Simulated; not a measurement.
# Tb3TaO6, a composed functional: a self-consistent calculation at fixed positions

Program: an electronic-structure code (development build), plane waves with its own PAW datasets. The cell is a known structure type with other elements put in, at an estimated volume. It was generated, and needn't be a real material.

## Input

Lengths are in Å, energies in eV and positions fractional. Keys for the starting density, mixing and convergence are left out.

```yaml
crystal:
  lattice:
    - [0.0, 3.96276415, 3.96276415]
    - [3.96276415, 0.0, 3.96276415]
    - [3.96276415, 3.96276415, 0.0]
  atoms:
    - { symbol: Tb, position: [0.5, 0.5, 0.5] }
    - { symbol: Ta, position: [0.0, 0.0, 0.0] }
    - { symbol: O, position: [0.75, 0.25, 0.25] }
    - { symbol: O, position: [0.25, 0.75, 0.25] }
    - { symbol: O, position: [0.25, 0.75, 0.75] }
    - { symbol: O, position: [0.75, 0.25, 0.75] }
    - { symbol: O, position: [0.25, 0.25, 0.75] }
    - { symbol: O, position: [0.75, 0.75, 0.25] }
    - { symbol: Tb, position: [0.25, 0.25, 0.25] }
    - { symbol: Tb, position: [0.75, 0.75, 0.75] }
kpoints:
  mp_grid: { grid: [4, 4, 4], shift: [0.0, 0.0, 0.0] }
magnetization:
  spin_polarized: false
scf:
  occupations: { method: cold, width: 0.0179 }
  lower_state_search: "off"
hamiltonian:
  pseudopotentials: { kind: paw }
  xc:
    exchange: { pbe: { weight: 1.0, kappa: 0.542, mu: 0.12 } }
    correlation: pbesol
basis:
  ecutwfc: 420
```

## Result

- Free energy: -42641.5120 eV per cell, -4264.1512 eV per atom (its zero depends on the PAW datasets)
- Energy extrapolated to zero smearing: -42641.5139 eV per cell
- Valence electrons: 106
- k-points at the start of the run: 8
- Spin: not polarised

Electrons near each atom are the smooth valence density's integral over a sphere (radii in Å: Tb 1.40, Ta 1.40, O 0.95). The spheres may overlap, only waves up to 11 Å⁻¹ are summed, and the values aren't ionic charges.

| Atom | Electrons |
|---|---|
| Tb 1 | 18.46 |
| Ta 2 | 12.19 |
| O 3 | 5.78 |
| O 4 | 5.78 |
| O 5 | 5.78 |
| O 6 | 5.78 |
| O 7 | 5.78 |
| O 8 | 5.78 |
| Tb 9 | 16.81 |
| Tb 10 | 16.81 |

Long-wave Fourier components of the smooth valence density, as its integral over the cell times exp(-iG·r), in electrons:

| h k l | d, Å | Re | Im |
|---|---|---|---|
| 0 1 0 | 4.576 | -5.73 | 0.00 |
| 1 0 0 | 4.576 | -5.73 | 0.00 |
| 0 0 1 | 4.576 | -5.73 | 0.00 |
| 1 1 1 | 4.576 | -5.73 | 0.00 |
| 1 1 0 | 3.963 | 4.89 | 0.00 |
| 0 1 1 | 3.963 | 4.89 | 0.00 |
| 1 0 1 | 3.963 | 4.89 | 0.00 |
| 0 1 -1 | 2.802 | 30.7 | 0.00 |
| 1 0 -1 | 2.802 | 30.7 | 0.00 |
| 1 -1 0 | 2.802 | 30.7 | 0.00 |
| 1 1 2 | 2.802 | 30.7 | 0.00 |
| 1 2 1 | 2.802 | 30.7 | 0.00 |
| 2 1 1 | 2.802 | 30.7 | 0.00 |
| 0 2 1 | 2.390 | -4.69 | 0.00 |

This state isn't known to be the ground state.
